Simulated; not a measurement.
# CsF, PBE: a self-consistent calculation at fixed positions

Program: an electronic-structure code (development build), plane waves with its own PAW datasets. The cell is a known structure type with other elements put in, then strained and with its atoms displaced. It was generated, and needn't be a real material.

## Input

Lengths are in Å, energies in eV and positions fractional. Keys for the starting density, mixing and convergence are left out.

```yaml
crystal:
  lattice:
    - [0.021462, 3.122081, 2.994685]
    - [2.889606, 0.077629, 2.938518]
    - [2.871237, 3.047545, 0.095998]
  atoms:
    - { symbol: Cs, position: [0.987809, 0.018606, 0.009457] }
    - { symbol: F, position: [0.530341, 0.506978, 0.488756] }
kpoints:
  mp_grid: { grid: [5, 5, 5], shift: [0.5, 0.0, 0.0] }
magnetization:
  spin_polarized: false
scf:
  occupations: { method: fermi_dirac }
  lower_state_search: "off"
hamiltonian:
  pseudopotentials: { kind: paw }
  xc: pbe
basis:
  ecutwfc: 420
```

## Result

- Free energy: -6481.5363 eV per cell, -3240.7681 eV per atom (its zero depends on the PAW datasets)
- Energy extrapolated to zero smearing: -6481.5363 eV per cell
- Valence electrons: 16
- k-points at the start of the run: 63
- Spin: not polarised

Electrons near each atom are the smooth valence density's integral over a sphere (radii in Å: Cs 1.40, F 0.96). The spheres may overlap, only waves up to 11 Å⁻¹ are summed, and the values aren't ionic charges.

| Atom | Electrons |
|---|---|
| Cs 1 | 6.72 |
| F 2 | 6.68 |

Long-wave Fourier components of the smooth valence density, as the integral over the cell of the density times exp(-iG·r), in electrons:

| h k l | d, Å | Re | Im |
|---|---|---|---|
| 1 1 1 | 3.470 | -2.04 | 0.59 |
| 1 0 0 | 3.435 | -2.04 | 1.41 |
| 0 1 0 | 3.355 | -2.23 | -0.17 |
| 0 0 1 | 3.325 | -2.23 | -0.62 |
| 1 0 1 | 3.043 | 8.72 | -0.62 |
| 1 1 0 | 2.916 | 8.21 | -1.40 |
| 0 1 1 | 2.869 | 8.17 | -0.33 |
| 2 1 1 | 2.161 | 5.05 | -1.52 |
| 1 1 2 | 2.088 | 4.96 | -0.52 |
| 1 -1 0 | 2.087 | 4.92 | -0.46 |
| 1 2 1 | 2.059 | 4.75 | -1.01 |
| 0 1 -1 | 2.054 | 4.79 | -0.51 |
| 1 0 -1 | 2.031 | 4.58 | -0.96 |
| 2 1 2 | 1.847 | -3.19 | 0.99 |

This state isn't known to be the ground state.
